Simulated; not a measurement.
# Ag2Cd2As2K6, r2SCAN with spin-orbit coupling: a self-consistent calculation at fixed positions

Program: an electronic-structure code (development build), plane waves with its own PAW datasets. The cell is a known structure type with other elements put in, at an estimated volume. It was generated, and needn't be a real material.

## Input

Lengths are in Å, energies in eV and positions fractional. Keys for the starting density, mixing and convergence are left out.

```yaml
crystal:
  lattice:
    - [-8.66894, 0.0, 0.0]
    - [-1.583248, -6.326241, 3.370673]
    - [-1.583248, 6.326241, 3.370673]
  atoms:
    - { symbol: Ag, position: [0.75, 0.9779, 0.0221] }
    - { symbol: Ag, position: [0.25, 0.0221, 0.9779] }
    - { symbol: Cd, position: [0.2109, 0.7083, 0.3415] }
    - { symbol: Cd, position: [0.7109, 0.3415, 0.7083] }
    - { symbol: As, position: [0.7126, 0.6672, 0.3718] }
    - { symbol: As, position: [0.2126, 0.3718, 0.6672] }
    - { symbol: K, position: [0.5786, 0.4229, 0.4407] }
    - { symbol: K, position: [0.0786, 0.4407, 0.4229] }
    - { symbol: K, position: [0.0172, 0.1856, 0.7538] }
    - { symbol: K, position: [0.5172, 0.7538, 0.1856] }
    - { symbol: K, position: [0.5631, 0.0225, 0.7669] }
    - { symbol: K, position: [0.0631, 0.7669, 0.0225] }
kpoints:
  mp_grid: { grid: [3, 3, 3], shift: [0.5, 0.0, 0.0] }
magnetization:
  noncollinear: true
  spin_orbit: true
scf:
  occupations: { method: fermi_dirac }
hamiltonian:
  pseudopotentials: { kind: paw_fr }
  xc: r2scan
basis:
  ecutwfc: 500
```

## Result

- Free energy: -50677.8766 eV per cell, -4223.1564 eV per atom (its zero depends on the PAW datasets)
- Energy extrapolated to zero smearing: -50677.7303 eV per cell
- Valence electrons: 162
- k-points at the start of the run: 10
- Spin: spinor wavefunctions, with every site's spin moment under 0.01 μB

Electrons near each atom are the smooth valence density's integral over a sphere (radii in Å: Ag 1.40, Cd 1.40, As 1.40, K 1.40). The spheres may overlap, only waves up to 11 Å⁻¹ are summed, and the values aren't ionic charges.

| Atom | Electrons |
|---|---|
| Ag 1 | 18.03 |
| Ag 2 | 18.03 |
| Cd 3 | 18.75 |
| Cd 4 | 18.75 |
| As 5 | 14.11 |
| As 6 | 14.11 |
| K 7 | 8.05 |
| K 8 | 8.05 |
| K 9 | 8.02 |
| K 10 | 8.02 |
| K 11 | 8.05 |
| K 12 | 8.05 |

Long-wave Fourier components of the smooth valence density, as its integral over the cell times exp(-iG·r), in electrons:

| h k l | d, Å | Re | Im |
|---|---|---|---|
| 0 1 -1 | 6.326 | 1.99 | 0.00 |
| 0 0 1 | 5.949 | 0.98 | 5.03 |
| 0 1 0 | 5.949 | 0.98 | 5.03 |
| 1 0 1 | 5.932 | -4.39 | 2.86 |
| 1 1 0 | 5.932 | 4.39 | -2.86 |
| 1 1 -1 | 4.925 | -5.09 | 5.27 |
| 1 -1 1 | 4.925 | 5.09 | -5.27 |
| 1 0 -1 | 4.063 | 9.33 | -2.20 |
| 1 -1 0 | 4.063 | -9.33 | 2.20 |
| 2 0 1 | 4.046 | -3.55 | 14.5 |
| 2 1 0 | 4.046 | -3.55 | 14.5 |
| 2 0 0 | 3.923 | -51.1 | -46.9 |
| 0 1 -2 | 3.575 | 51.0 | 18.3 |
| 0 2 -1 | 3.575 | 51.0 | -18.3 |

This state isn't known to be the ground state.
